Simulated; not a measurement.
# Sr3V2O8, a composed functional: a self-consistent calculation at fixed positions

Program: an electronic-structure code (development build), plane waves with its own PAW datasets. The cell is strained, with displaced atoms. It was generated, and needn't be a real material.

## Input

Lengths are in Å, energies in eV and positions fractional. Keys for the starting density, mixing and convergence are left out.

```yaml
crystal:
  lattice:
    - [2.79343009, 1.72303449, 6.65076955]
    - [-2.80413737, 1.73355261, 6.65271385]
    - [0.00375533, -3.08165031, 6.56092953]
  atoms:
    - { symbol: Sr, position: [0.98466303, 0.99437664, 0.00264078] }
    - { symbol: Sr, position: [0.8266236, 0.7692808, 0.78461617] }
    - { symbol: Sr, position: [0.18143303, 0.23748633, 0.2047127] }
    - { symbol: V, position: [0.57771941, 0.59300729, 0.6086613] }
    - { symbol: V, position: [0.40556406, 0.42132722, 0.40100508] }
    - { symbol: O, position: [0.66636202, 0.66109053, 0.67963966] }
    - { symbol: O, position: [0.31131465, 0.31529725, 0.33001645] }
    - { symbol: O, position: [0.75616594, 0.19478186, 0.74836815] }
    - { symbol: O, position: [0.72604625, 0.71817362, 0.26999827] }
    - { symbol: O, position: [0.25189714, 0.72959881, 0.71035899] }
    - { symbol: O, position: [0.27771258, 0.7383053, 0.26260089] }
    - { symbol: O, position: [0.75356194, 0.27721411, 0.26773915] }
    - { symbol: O, position: [0.28848485, 0.27035702, 0.74375103] }
kpoints:
  mp_grid: { grid: [4, 4, 4], shift: [0.0, 0.5, 0.5] }
magnetization:
  spin_polarized: false
scf:
  occupations: { method: fermi_dirac }
  lower_state_search: "off"
hamiltonian:
  pseudopotentials: { kind: paw }
  xc: { exchange: { rpw86: 0.42, pbe: 0.58 }, correlation: lda }
basis:
  ecutwfc: 420
```

## Result

- Free energy: -21336.7428 eV per cell, -1641.2879 eV per atom (its zero depends on the PAW datasets)
- Energy extrapolated to zero smearing: -21336.7428 eV per cell
- Valence electrons: 104
- k-points at the start of the run: 32
- Spin: not polarised

Electrons near each atom are the smooth valence density's integral over a sphere (radii in Å: Sr 1.40, V 1.40, O 0.95). The spheres may overlap, only waves up to 11 Å⁻¹ are summed, and the values aren't ionic charges.

| Atom | Electrons |
|---|---|
| Sr 1 | 8.07 |
| Sr 2 | 8.03 |
| Sr 3 | 8.13 |
| V 4 | 16.63 |
| V 5 | 16.38 |
| O 6 | 6.00 |
| O 7 | 5.74 |
| O 8 | 5.72 |
| O 9 | 5.93 |
| O 10 | 5.96 |
| O 11 | 6.03 |
| O 12 | 5.84 |
| O 13 | 5.88 |

Long-wave Fourier components of the smooth valence density, as its integral over the cell times exp(-iG·r), in electrons:

| h k l | d, Å | Re | Im |
|---|---|---|---|
| 1 1 1 | 6.618 | 1.61 | 2.27 |
| 0 1 0 | 4.729 | -16.5 | 0.64 |
| 1 0 0 | 4.713 | -12.4 | -0.56 |
| 0 0 1 | 4.633 | -14.5 | 0.57 |
| 1 1 0 | 4.392 | 9.66 | 1.38 |
| 1 0 1 | 4.321 | 8.10 | 1.45 |
| 0 1 1 | 4.312 | 6.48 | 0.53 |
| 1 2 1 | 3.502 | -11.5 | 3.44 |
| 2 1 1 | 3.494 | -14.8 | 1.40 |
| 1 1 2 | 3.390 | -13.7 | -1.13 |
| 2 2 2 | 3.309 | -26.3 | 3.24 |
| 2 2 1 | 3.120 | 20.8 | -2.28 |
| 2 1 2 | 3.042 | 18.9 | -0.31 |
| 1 2 2 | 3.040 | 21.8 | -2.15 |

This state isn't known to be the ground state.
